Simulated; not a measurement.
# Br4Co2, LC-ωPBE: a self-consistent calculation at fixed positions

Program: an electronic-structure code (development build), plane waves with its own PAW datasets. The cell is a known structure type with other elements put in, at an estimated volume. It was generated, and needn't be a real material.

## Input

Lengths are in Å, energies in eV and positions fractional. Keys for the starting density, mixing and convergence are left out.

```yaml
crystal:
  lattice:
    - [0.0, 0.0, 5.485828]
    - [5.5467, 0.0, 0.0]
    - [2.77335, 5.146309, -2.742914]
  atoms:
    - { symbol: Br, position: [0.11171, 0.09529, 0.22342] }
    - { symbol: Br, position: [0.88829, 0.90471, 0.77658] }
    - { symbol: Br, position: [0.38829, 0.31871, 0.77658] }
    - { symbol: Br, position: [0.61171, 0.68129, 0.22342] }
    - { symbol: Co, position: [0.25, 0.0, 0.0] }
    - { symbol: Co, position: [0.75, 0.0, 0.0] }
kpoints:
  mp_grid: { grid: [2, 2, 2], shift: [0, 0, 0] }
magnetization:
  spin_polarized: false
scf:
  occupations: { method: fermi_dirac }
hamiltonian:
  pseudopotentials: { kind: paw }
  xc: lc_wpbe
basis:
  ecutwfc: 420
```

## Result

The hybrid ran on the mesh above. Its free energy and density were then corrected to a 4×4×4 mesh, by adding the change that a PBE run showed between the two meshes.

- Free energy: -21383.7468 eV per cell, -3563.9578 eV per atom (its zero depends on the PAW datasets)
- Valence electrons: 62
- k-points at the start of the run: 5
- Spin: not polarised

Electrons near each atom are the smooth valence density's integral over a sphere (radii in Å: Br 1.40, Co 1.39). The spheres may overlap, only waves up to 11 Å⁻¹ are summed, and the values aren't ionic charges.

| Atom | Electrons |
|---|---|
| Br 1 | 6.47 |
| Br 2 | 6.47 |
| Br 3 | 6.47 |
| Br 4 | 6.47 |
| Co 5 | 17.72 |
| Co 6 | 17.72 |

Long-wave Fourier components of the smooth valence density, as the integral over the cell of the density times exp(-iG·r), in electrons:

| h k l | d, Å | Re | Im |
|---|---|---|---|
| 0 0 1 | 5.146 | 33.7 | 0.00 |
| 0 1 0 | 4.883 | 33.9 | 0.00 |
| 0 1 1 | 4.883 | 33.9 | 0.00 |
| 1 1 1 | 3.108 | -11.4 | 0.00 |
| 1 1 -1 | 3.108 | 11.4 | 0.00 |
| 1 -1 0 | 3.108 | 11.4 | 0.00 |
| 1 -1 -2 | 3.108 | -11.4 | 0.00 |
| 0 1 2 | 2.918 | 23.2 | 0.00 |
| 0 1 -1 | 2.918 | 23.2 | 0.00 |
| 0 2 1 | 2.773 | 16.0 | 0.00 |
| 2 0 -1 | 2.743 | -14.7 | 0.00 |
| 0 0 2 | 2.573 | 15.6 | 0.00 |
| 0 2 0 | 2.441 | 21.3 | 0.00 |
| 0 2 2 | 2.441 | 21.3 | 0.00 |

A later search on this cell and these settings reached a state 271 meV per atom lower, so the state above isn't the ground state. Spin polarisation was switched off, and a magnetic state may lie much lower.
